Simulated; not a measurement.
# Ba2H, r2SCAN with spin-orbit coupling: a self-consistent calculation at fixed positions

Program: an electronic-structure code (development build), plane waves with its own PAW datasets. The cell is a crystal's, with a point defect. It was generated, and needn't be a real material.

## Input

Lengths are in Å, energies in eV and positions fractional. Keys for the starting density, mixing and convergence are left out.

```yaml
crystal:
  lattice:
    - [4.218818, 0.016959, 0.002072]
    - [-2.094722, 3.474649, 0.019157]
    - [-0.006275, -2.28252, 7.100022]
  atoms:
    - { symbol: Ba, position: [0.228261, 0.597494, 0.760897] }
    - { symbol: Ba, position: [0.782684, 0.628639, 0.294014] }
    - { symbol: H, position: [0.044588, 0.02544, 0.9922] }
kpoints:
  mp_grid: { grid: [5, 5, 3], shift: [0.0, 0.0, 0.0] }
magnetization:
  noncollinear: true
  spin_orbit: true
scf:
  occupations: { method: fermi_dirac }
hamiltonian:
  pseudopotentials: { kind: paw_fr }
  xc: r2scan
basis:
  ecutwfc: 500
```

## Result

- Free energy: -11918.2099 eV per cell, -3972.7366 eV per atom (its zero depends on the PAW datasets)
- Energy extrapolated to zero smearing: -11918.1487 eV per cell
- Valence electrons: 21
- k-points at the start of the run: 38
- Spin: spinor wavefunctions, with every site's spin moment under 0.01 μB

Electrons near each atom are the smooth valence density's integral over a sphere (radii in Å: Ba 1.40, H 0.66). The spheres may overlap, only waves up to 11 Å⁻¹ are summed, and the values aren't ionic charges.

| Atom | Electrons |
|---|---|
| Ba 1 | 7.38 |
| Ba 2 | 7.37 |
| H 3 | 0.60 |

Long-wave Fourier components of the smooth valence density, as its integral over the cell times exp(-iG·r), in electrons:

| h k l | d, Å | Re | Im |
|---|---|---|---|
| 0 0 1 | 7.113 | -0.72 | 0.35 |
| 1 0 0 | 3.575 | 2.28 | -0.32 |
| 0 0 2 | 3.557 | -7.21 | 3.02 |
| 1 -1 0 | 3.548 | 0.31 | -0.51 |
| 0 1 -1 | 3.431 | 0.85 | -0.15 |
| 1 0 -1 | 3.423 | -7.34 | -1.44 |
| 1 -1 1 | 3.402 | -6.24 | -4.02 |
| 0 1 0 | 3.322 | -5.17 | 5.06 |
| 1 0 1 | 3.006 | 7.31 | -1.56 |
| 1 -1 -1 | 2.989 | 5.34 | 4.93 |
| 0 1 -2 | 2.901 | 6.78 | -2.50 |
| 1 0 -2 | 2.752 | 0.76 | -0.25 |
| 1 -1 2 | 2.743 | 2.14 | 0.46 |
| 0 1 1 | 2.713 | 1.37 | -0.88 |

A later search on this cell and these settings reached a state 41 meV per atom lower, so the state above isn't the ground state.
